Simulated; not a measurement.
# Pt4Hg2Se6, r2SCAN: a self-consistent calculation at fixed positions

Program: an electronic-structure code (development build), plane waves with its own PAW datasets. The cell is strained, with displaced atoms. It was generated, and needn't be a real material.

## Input

Lengths are in Å, energies in eV and positions fractional. Keys for the starting density, mixing and convergence are left out.

```yaml
crystal:
  lattice:
    - [7.386527, 0.01376, -0.025311]
    - [0.01376, 7.608192, -0.048927]
    - [-0.018242, -0.035262, 5.380977]
  atoms:
    - { symbol: Pt, position: [0.995966, 0.986099, 0.993583] }
    - { symbol: Pt, position: [0.490266, 0.005027, 0.992344] }
    - { symbol: Pt, position: [0.021652, 0.533628, 0.023743] }
    - { symbol: Pt, position: [0.479401, 0.468806, 0.975047] }
    - { symbol: Hg, position: [0.333953, 0.647577, 0.33253] }
    - { symbol: Hg, position: [0.671062, 0.350402, 0.657383] }
    - { symbol: Se, position: [0.80466, 0.154515, 0.261913] }
    - { symbol: Se, position: [0.81769, 0.632776, 0.231736] }
    - { symbol: Se, position: [0.34279, 0.199758, 0.269773] }
    - { symbol: Se, position: [0.177533, 0.818172, 0.766573] }
    - { symbol: Se, position: [0.652425, 0.82005, 0.755345] }
    - { symbol: Se, position: [0.163996, 0.372228, 0.726437] }
kpoints:
  mp_grid: { grid: [3, 3, 4], shift: [0.5, 0.0, 0.5] }
magnetization:
  spin_polarized: false
scf:
  occupations: { method: fermi_dirac }
  lower_state_search: "off"
hamiltonian:
  pseudopotentials: { kind: paw }
  xc: r2scan
basis:
  ecutwfc: 500
```

## Result

- Free energy: -110665.4369 eV per cell, -9222.1197 eV per atom (its zero depends on the PAW datasets)
- Energy extrapolated to zero smearing: -110665.2945 eV per cell
- Valence electrons: 208
- k-points at the start of the run: 18
- Spin: not polarised

Electrons near each atom are the smooth valence density's integral over a sphere (radii in Å: Pt 1.40, Hg 1.40, Se 1.40). The spheres may overlap, only waves up to 11 Å⁻¹ are summed, and the values aren't ionic charges.

| Atom | Electrons |
|---|---|
| Pt 1 | 16.99 |
| Pt 2 | 17.00 |
| Pt 3 | 17.45 |
| Pt 4 | 16.92 |
| Hg 5 | 18.53 |
| Hg 6 | 18.63 |
| Se 7 | 14.92 |
| Se 8 | 15.49 |
| Se 9 | 14.91 |
| Se 10 | 15.09 |
| Se 11 | 14.99 |
| Se 12 | 15.04 |

Long-wave Fourier components of the smooth valence density, as the integral over the cell of the density times exp(-iG·r), in electrons:

| h k l | d, Å | Re | Im |
|---|---|---|---|
| 0 1 0 | 7.608 | -16.0 | 1.85 |
| 1 0 0 | 7.386 | -9.36 | -3.45 |
| 0 0 1 | 5.380 | 41.4 | 0.87 |
| 1 1 0 | 5.309 | 7.13 | 15.0 |
| 1 -1 0 | 5.290 | -6.04 | -1.72 |
| 0 1 -1 | 4.420 | 16.0 | 7.33 |
| 0 1 1 | 4.366 | 5.22 | 9.03 |
| 1 0 -1 | 4.363 | 6.65 | -0.95 |
| 1 0 1 | 4.335 | 10.5 | -3.89 |
| 1 1 -1 | 3.806 | -18.0 | 5.23 |
| 0 2 0 | 3.804 | 9.06 | 1.05 |
| 1 -1 1 | 3.780 | 4.44 | -6.64 |
| 1 -1 -1 | 3.764 | 6.14 | -6.37 |
| 1 1 1 | 3.753 | -8.47 | 10.9 |

This state isn't known to be the ground state.
